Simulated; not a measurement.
# Ce2N4H8, r2SCAN: a self-consistent calculation at fixed positions

Program: an electronic-structure code (development build), plane waves with its own PAW datasets. The cell is a known structure type with other elements put in, at an estimated volume. It was generated, and needn't be a real material.

## Input

Lengths are in Å, energies in eV and positions fractional. Keys for the starting density, mixing and convergence are left out.

```yaml
crystal:
  lattice:
    - [0.0, 5.405146, 0.0]
    - [5.405146, 0.0, 0.0]
    - [2.702573, 2.702573, -5.416037]
  atoms:
    - { symbol: Ce, position: [0.0, 0.0, 0.0] }
    - { symbol: Ce, position: [0.75, 0.25, 0.5] }
    - { symbol: "N", position: [0.2481, 0.2481, 0.5038] }
    - { symbol: "N", position: [0.9981, 0.4981, 0.0038] }
    - { symbol: "N", position: [0.5019, 0.0019, 0.9962] }
    - { symbol: "N", position: [0.7519, 0.7519, 0.4962] }
    - { symbol: H, position: [0.3079, 0.46489, 0.3842] }
    - { symbol: H, position: [0.21489, 0.5579, 0.8842] }
    - { symbol: H, position: [0.3079, 0.15091, 0.3842] }
    - { symbol: H, position: [0.90091, 0.5579, 0.8842] }
    - { symbol: H, position: [0.4421, 0.09909, 0.1158] }
    - { symbol: H, position: [0.53511, 0.6921, 0.6158] }
    - { symbol: H, position: [0.4421, 0.78511, 0.1158] }
    - { symbol: H, position: [0.84909, 0.6921, 0.6158] }
kpoints:
  mp_grid: { grid: [4, 4, 4], shift: [0.0, 0.0, 0.0] }
magnetization:
  spin_polarized: false
scf:
  occupations: { method: fermi_dirac }
  lower_state_search: standard
hamiltonian:
  pseudopotentials: { kind: paw }
  xc: r2scan
basis:
  ecutwfc: 500
```

## Result

- Free energy: -14852.1048 eV per cell, -1060.8646 eV per atom (its zero depends on the PAW datasets)
- Energy extrapolated to zero smearing: -14851.8333 eV per cell
- Valence electrons: 52
- k-points at the start of the run: 13
- Spin: not polarised

Electrons near each atom are the smooth valence density's integral over a sphere (radii in Å: Ce 1.40, N 1.02, H 0.66). The spheres may overlap, only waves up to 11 Å⁻¹ are summed, and the values aren't ionic charges.

| Atom | Electrons |
|---|---|
| Ce 1 | 9.28 |
| Ce 2 | 9.28 |
| N 3 | 5.16 |
| N 4 | 5.16 |
| N 5 | 5.16 |
| N 6 | 5.16 |
| H 7 | 0.89 |
| H 8 | 0.89 |
| H 9 | 0.89 |
| H 10 | 0.89 |
| H 11 | 0.89 |
| H 12 | 0.89 |
| H 13 | 0.89 |
| H 14 | 0.89 |

Long-wave Fourier components of the smooth valence density, as its integral over the cell times exp(-iG·r), in electrons:

| h k l | d, Å | Re | Im |
|---|---|---|---|
| 0 1 0 | 4.837 | 6.65 | -6.65 |
| 0 1 1 | 4.837 | 6.65 | 6.65 |
| 1 0 0 | 4.837 | 6.65 | 6.65 |
| 1 0 1 | 4.837 | 6.65 | -6.65 |
| 1 1 0 | 3.123 | -6.62 | 0.00 |
| 1 1 2 | 3.123 | -6.62 | 0.00 |
| 1 -1 1 | 3.123 | -6.62 | 0.00 |
| 1 -1 -1 | 3.123 | -6.62 | 0.00 |
| 0 1 2 | 3.002 | 5.66 | -5.66 |
| 0 1 -1 | 3.002 | 5.66 | 5.66 |
| 1 0 2 | 3.002 | 5.66 | 5.66 |
| 1 0 -1 | 3.002 | 5.66 | -5.66 |
| 0 0 2 | 2.708 | 20.8 | 0.00 |
| 0 2 1 | 2.703 | 21.8 | 0.00 |

This state isn't known to be the ground state.
